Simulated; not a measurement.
# As4Rh4La4, r2SCAN: a self-consistent calculation at fixed positions

Program: an electronic-structure code (development build), plane waves with its own PAW datasets. The cell is disordered. It was generated, and needn't be a real material.

## Input

Lengths are in Å, energies in eV and positions fractional. Keys for the starting density, mixing and convergence are left out.

```yaml
crystal:
  lattice:
    - [7.154564, 0.057113, -1.292211]
    - [-0.051394, 5.754023, 0.584503]
    - [-1.297655, -0.186594, 6.815882]
  atoms:
    - { symbol: As, position: [0.54113, 0.582151, 0.044881] }
    - { symbol: As, position: [0.26618, 0.205571, 0.45876] }
    - { symbol: As, position: [0.738303, 0.233438, 0.757307] }
    - { symbol: As, position: [0.950259, 0.527206, 0.320853] }
    - { symbol: Rh, position: [0.466284, 0.515671, 0.671712] }
    - { symbol: Rh, position: [0.589084, 0.361938, 0.385743] }
    - { symbol: Rh, position: [0.728952, 0.786423, 0.416364] }
    - { symbol: Rh, position: [0.996762, 0.181079, 0.113503] }
    - { symbol: La, position: [0.109677, 0.367802, 0.752938] }
    - { symbol: La, position: [0.284007, 0.7429, 0.250285] }
    - { symbol: La, position: [0.839171, 0.757352, 0.879026] }
    - { symbol: La, position: [0.535905, 0.084434, 0.022833] }
kpoints:
  mp_grid: { grid: [3, 3, 3], shift: [0.5, 0.0, 0.0] }
magnetization:
  spin_polarized: false
scf:
  occupations: { method: methfessel_paxton, width: 0.1416 }
  lower_state_search: "off"
hamiltonian:
  pseudopotentials: { kind: paw }
  xc: r2scan
basis:
  ecutwfc: 500
```

## Result

- Free energy: -70183.8673 eV per cell, -5848.6556 eV per atom (its zero depends on the PAW datasets)
- Energy extrapolated to zero smearing: -70183.8682 eV per cell
- Valence electrons: 172
- k-points at the start of the run: 14
- Spin: not polarised

Electrons near each atom are the smooth valence density's integral over a sphere (radii in Å: As 1.40, Rh 1.40, La 1.40). The spheres may overlap, only waves up to 11 Å⁻¹ are summed, and the values aren't ionic charges.

| Atom | Electrons |
|---|---|
| As 1 | 14.45 |
| As 2 | 14.19 |
| As 3 | 14.53 |
| As 4 | 14.21 |
| Rh 5 | 16.49 |
| Rh 6 | 16.35 |
| Rh 7 | 16.22 |
| Rh 8 | 16.33 |
| La 9 | 8.37 |
| La 10 | 8.35 |
| La 11 | 8.40 |
| La 12 | 8.38 |

Long-wave Fourier components of the smooth valence density, as its integral over the cell times exp(-iG·r), in electrons:

| h k l | d, Å | Re | Im |
|---|---|---|---|
| 1 0 0 | 6.786 | -16.4 | 23.7 |
| 0 0 1 | 6.462 | -11.0 | -15.6 |
| 1 0 -1 | 5.840 | 12.0 | 14.4 |
| 0 1 0 | 5.768 | -32.9 | -20.0 |
| 0 1 1 | 4.466 | 22.1 | 1.41 |
| 1 1 0 | 4.413 | 5.44 | -9.40 |
| 1 -1 0 | 4.377 | 26.1 | 4.45 |
| 1 -1 -1 | 4.229 | -1.16 | 17.0 |
| 0 1 -1 | 4.157 | 2.26 | 5.03 |
| 1 0 1 | 4.016 | 5.12 | -6.93 |
| 1 1 -1 | 3.990 | 31.1 | -26.5 |
| 2 0 -1 | 3.578 | 31.5 | 11.3 |
| 1 0 -2 | 3.434 | 2.28 | -6.43 |
| 2 0 0 | 3.393 | 12.1 | -7.26 |

This state isn't known to be the ground state.
